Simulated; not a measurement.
# Sr2Ag2As2, r2SCAN: a self-consistent calculation at fixed positions

Program: an electronic-structure code (development build), plane waves with its own PAW datasets. The cell is strained, with displaced atoms. It was generated, and needn't be a real material.

## Input

Lengths are in Å, energies in eV and positions fractional. Keys for the starting density, mixing and convergence are left out.

```yaml
crystal:
  lattice:
    - [4.5144, -0.03663, 0.078586]
    - [-2.288922, 4.101125, -0.049729]
    - [0.143863, -0.02206, 8.284767]
  atoms:
    - { symbol: Sr, position: [0.013293, 0.001418, 0.998412] }
    - { symbol: Sr, position: [0.998734, 0.990059, 0.502714] }
    - { symbol: Ag, position: [0.336898, 0.655999, 0.739691] }
    - { symbol: Ag, position: [0.674796, 0.328416, 0.255866] }
    - { symbol: As, position: [0.328387, 0.683727, 0.252342] }
    - { symbol: As, position: [0.67287, 0.344512, 0.747895] }
kpoints:
  mp_grid: { grid: [5, 5, 2], shift: [0.0, 0.5, 0.5] }
magnetization:
  spin_polarized: false
scf:
  occupations: { method: fermi_dirac, width: 0.02 }
  lower_state_search: "off"
hamiltonian:
  pseudopotentials: { kind: paw }
  xc: r2scan
basis:
  ecutwfc: 500
```

## Result

- Free energy: -32052.6701 eV per cell, -5342.1117 eV per atom (its zero depends on the PAW datasets)
- Energy extrapolated to zero smearing: -32052.6701 eV per cell
- Valence electrons: 88
- k-points at the start of the run: 25
- Spin: not polarised

Electrons near each atom are the smooth valence density's integral over a sphere (radii in Å: Sr 1.40, Ag 1.40, As 1.40). The spheres may overlap, only waves up to 11 Å⁻¹ are summed, and the values aren't ionic charges.

| Atom | Electrons |
|---|---|
| Sr 1 | 7.98 |
| Sr 2 | 8.01 |
| Ag 3 | 18.15 |
| Ag 4 | 18.14 |
| As 5 | 14.12 |
| As 6 | 14.13 |

Long-wave Fourier components of the smooth valence density, as the integral over the cell of the density times exp(-iG·r), in electrons:

| h k l | d, Å | Re | Im |
|---|---|---|---|
| 0 0 1 | 8.281 | -2.22 | 0.20 |
| 0 0 2 | 4.141 | -41.6 | -0.90 |
| 0 1 0 | 4.082 | -14.7 | 0.61 |
| 1 -1 0 | 3.976 | -15.6 | -0.63 |
| 1 0 0 | 3.923 | -13.6 | 0.12 |
| 0 1 -1 | 3.669 | 5.49 | 2.07 |
| 0 1 1 | 3.655 | -3.65 | -3.54 |
| 1 -1 1 | 3.631 | -4.77 | 3.37 |
| 1 0 1 | 3.584 | 5.56 | -0.84 |
| 1 -1 -1 | 3.539 | 6.40 | -4.34 |
| 1 0 -1 | 3.508 | -3.88 | 0.50 |
| 1 -1 2 | 2.916 | 33.6 | -0.61 |
| 0 1 -2 | 2.914 | 29.4 | -0.35 |
| 0 1 2 | 2.900 | 32.6 | 0.50 |

This state isn't known to be the ground state.
